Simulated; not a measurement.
# Cs2FeF6Na, PBE: a self-consistent calculation at fixed positions

Program: an electronic-structure code (development build), plane waves with its own PAW datasets. The cell is a slab in vacuum. It was generated, and needn't be a real material.

## Input

Lengths are in Å, energies in eV and positions fractional. Keys for the starting density, mixing and convergence are left out.

```yaml
crystal:
  lattice:
    - [6.247017, 0.0, 0.0]
    - [-3.045384, -5.470695, 0.0]
    - [0.0, 0.0, 21.0548019]
  atoms:
    - { symbol: Cs, position: [0.471555, 0.544381, 0.59396568] }
    - { symbol: Cs, position: [0.159337, 0.920041, 0.47265041] }
    - { symbol: Fe, position: [0.837018, 0.21395, 0.53203471] }
    - { symbol: F, position: [0.513009, 0.072861, 0.58955113] }
    - { symbol: F, position: [0.654965, 0.382443, 0.4863616] }
    - { symbol: F, position: [0.093173, 0.344417, 0.48929513] }
    - { symbol: F, position: [0.985093, 0.087485, 0.59629162] }
    - { symbol: F, position: [0.990806, 0.516146, 0.58443248] }
    - { symbol: F, position: [0.671236, 0.94566, 0.47550562] }
    - { symbol: Na, position: [0.478228, 0.533558, 0.40370838] }
kpoints:
  mp_grid: { grid: [4, 4, 1], shift: [0.0, 0.0, 0.0] }
magnetization:
  spin_polarized: false
scf:
  occupations: { method: fermi_dirac, width: 0.0123 }
  lower_state_search: "off"
hamiltonian:
  pseudopotentials: { kind: paw }
  xc: pbe
efield:
  axis: 3
  dipole_correction: true
basis:
  ecutwfc: 420
```

## Result

- Free energy: -22162.2793 eV per cell, -2216.2279 eV per atom (its zero depends on the PAW datasets)
- Energy extrapolated to zero smearing: -22162.2658 eV per cell
- Valence electrons: 85
- k-points at the start of the run: 10
- Spin: not polarised

Electrons near each atom are the smooth valence density's integral over a sphere (radii in Å: Cs 1.40, Fe 1.40, F 0.96, Na 1.40). The spheres may overlap, only waves up to 11 Å⁻¹ are summed, and the values aren't ionic charges.

| Atom | Electrons |
|---|---|
| Cs 1 | 6.70 |
| Cs 2 | 6.68 |
| Fe 3 | 16.56 |
| F 4 | 6.61 |
| F 5 | 6.65 |
| F 6 | 6.79 |
| F 7 | 6.61 |
| F 8 | 6.62 |
| F 9 | 6.68 |
| Na 10 | 8.10 |

Long-wave Fourier components of the smooth valence density, as the integral over the cell of the density times exp(-iG·r), in electrons:

| h k l | d, Å | Re | Im |
|---|---|---|---|
| 0 0 1 | 21.055 | -77.2 | 10.8 |
| 0 0 2 | 10.527 | 57.1 | -17.6 |
| 0 0 3 | 7.018 | -31.7 | 18.0 |
| 0 1 0 | 5.471 | -2.26 | -20.8 |
| 1 0 0 | 5.458 | 2.01 | 13.9 |
| 1 -1 0 | 5.392 | -6.25 | 15.9 |
| 0 1 1 | 5.295 | 7.11 | 23.6 |
| 0 1 -1 | 5.295 | -4.77 | 16.5 |
| 1 0 1 | 5.284 | -6.05 | -7.84 |
| 1 0 -1 | 5.284 | -0.23 | -19.7 |
| 0 0 4 | 5.264 | 9.51 | -12.4 |
| 1 -1 1 | 5.223 | 4.86 | -21.2 |
| 1 -1 -1 | 5.223 | 9.78 | -8.10 |
| 0 1 2 | 4.854 | -8.96 | -23.7 |

This state isn't known to be the ground state. Spin polarisation was switched off, and a magnetic state may lie much lower.
